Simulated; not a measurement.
# C8Sc6Ir2, PBE: a self-consistent calculation at fixed positions

Program: an electronic-structure code (development build), plane waves with its own PAW datasets. The cell is a slab in vacuum. It was generated, and needn't be a real material.

## Input

Lengths are in Å, energies in eV and positions fractional. Keys for the starting density, mixing and convergence are left out.

```yaml
crystal:
  lattice:
    - [5.738386, 0.0, 0.0]
    - [1.160293, -6.820522, 0.0]
    - [0.0, 0.0, 21.33479563]
  atoms:
    - { symbol: C, position: [0.115385, 0.542906, 0.59319982] }
    - { symbol: C, position: [0.08621, 0.279604, 0.39841019] }
    - { symbol: C, position: [0.141747, 0.857108, 0.45802739] }
    - { symbol: C, position: [0.94459, 0.786844, 0.4145136] }
    - { symbol: C, position: [0.558871, 0.943754, 0.5342544] }
    - { symbol: C, position: [0.737985, 0.007288, 0.57272335] }
    - { symbol: C, position: [0.695934, 0.433715, 0.51231566] }
    - { symbol: C, position: [0.49025, 0.395524, 0.4806921] }
    - { symbol: Sc, position: [0.142954, 0.87716, 0.57254768] }
    - { symbol: Sc, position: [0.074335, 0.514127, 0.48260313] }
    - { symbol: Sc, position: [0.694749, 0.673745, 0.60158981] }
    - { symbol: Sc, position: [0.555121, 0.710346, 0.45835538] }
    - { symbol: Sc, position: [0.85117, 0.096963, 0.4706038] }
    - { symbol: Sc, position: [0.4081, 0.263186, 0.58063781] }
    - { symbol: Ir, position: [0.908132, 0.280654, 0.59293563] }
    - { symbol: Ir, position: [0.34258, 0.09074, 0.45592629] }
kpoints:
  mp_grid: { grid: [3, 3, 1], shift: [0.5, 0.5, 0.0] }
magnetization:
  spin_polarized: false
scf:
  occupations: { method: fermi_dirac }
  lower_state_search: "off"
hamiltonian:
  pseudopotentials: { kind: paw }
  xc: pbe
efield:
  axis: 3
  dipole_correction: true
basis:
  ecutwfc: 420
```

## Result

- Free energy: -38686.4707 eV per cell, -2417.9044 eV per atom (its zero depends on the PAW datasets)
- Energy extrapolated to zero smearing: -38686.2761 eV per cell
- Valence electrons: 132
- k-points at the start of the run: 5
- Spin: not polarised

Electrons near each atom are the smooth valence density's integral over a sphere (radii in Å: C 1.06, Sc 1.40, Ir 1.40). The spheres may overlap, only waves up to 11 Å⁻¹ are summed, and the values aren't ionic charges.

| Atom | Electrons |
|---|---|
| C 1 | 3.51 |
| C 2 | 3.29 |
| C 3 | 3.89 |
| C 4 | 3.55 |
| C 5 | 4.08 |
| C 6 | 4.03 |
| C 7 | 4.06 |
| C 8 | 3.99 |
| Sc 9 | 9.59 |
| Sc 10 | 9.69 |
| Sc 11 | 9.55 |
| Sc 12 | 9.73 |
| Sc 13 | 9.78 |
| Sc 14 | 9.64 |
| Ir 15 | 15.88 |
| Ir 16 | 16.01 |

Long-wave Fourier components of the smooth valence density, as its integral over the cell times exp(-iG·r), in electrons:

| h k l | d, Å | Re | Im |
|---|---|---|---|
| 0 0 1 | 21.335 | -119 | 14.3 |
| 0 0 2 | 10.667 | 84.9 | -21.0 |
| 0 0 3 | 7.112 | -42.2 | 16.5 |
| 0 1 0 | 6.821 | 7.17 | -11.8 |
| 0 1 1 | 6.497 | -3.79 | 5.20 |
| 0 1 -1 | 6.497 | -11.1 | 15.3 |
| 0 1 2 | 5.746 | 1.60 | 2.01 |
| 0 1 -2 | 5.746 | 14.1 | -14.4 |
| 1 0 0 | 5.657 | 7.53 | 0.60 |
| 1 0 1 | 5.468 | -12.6 | 3.70 |
| 1 0 -1 | 5.468 | 2.03 | -2.81 |
| 0 0 4 | 5.334 | 4.48 | -2.17 |
| 1 0 2 | 4.998 | 11.6 | -8.57 |
| 1 0 -2 | 4.998 | -12.1 | 2.68 |

This state isn't known to be the ground state.
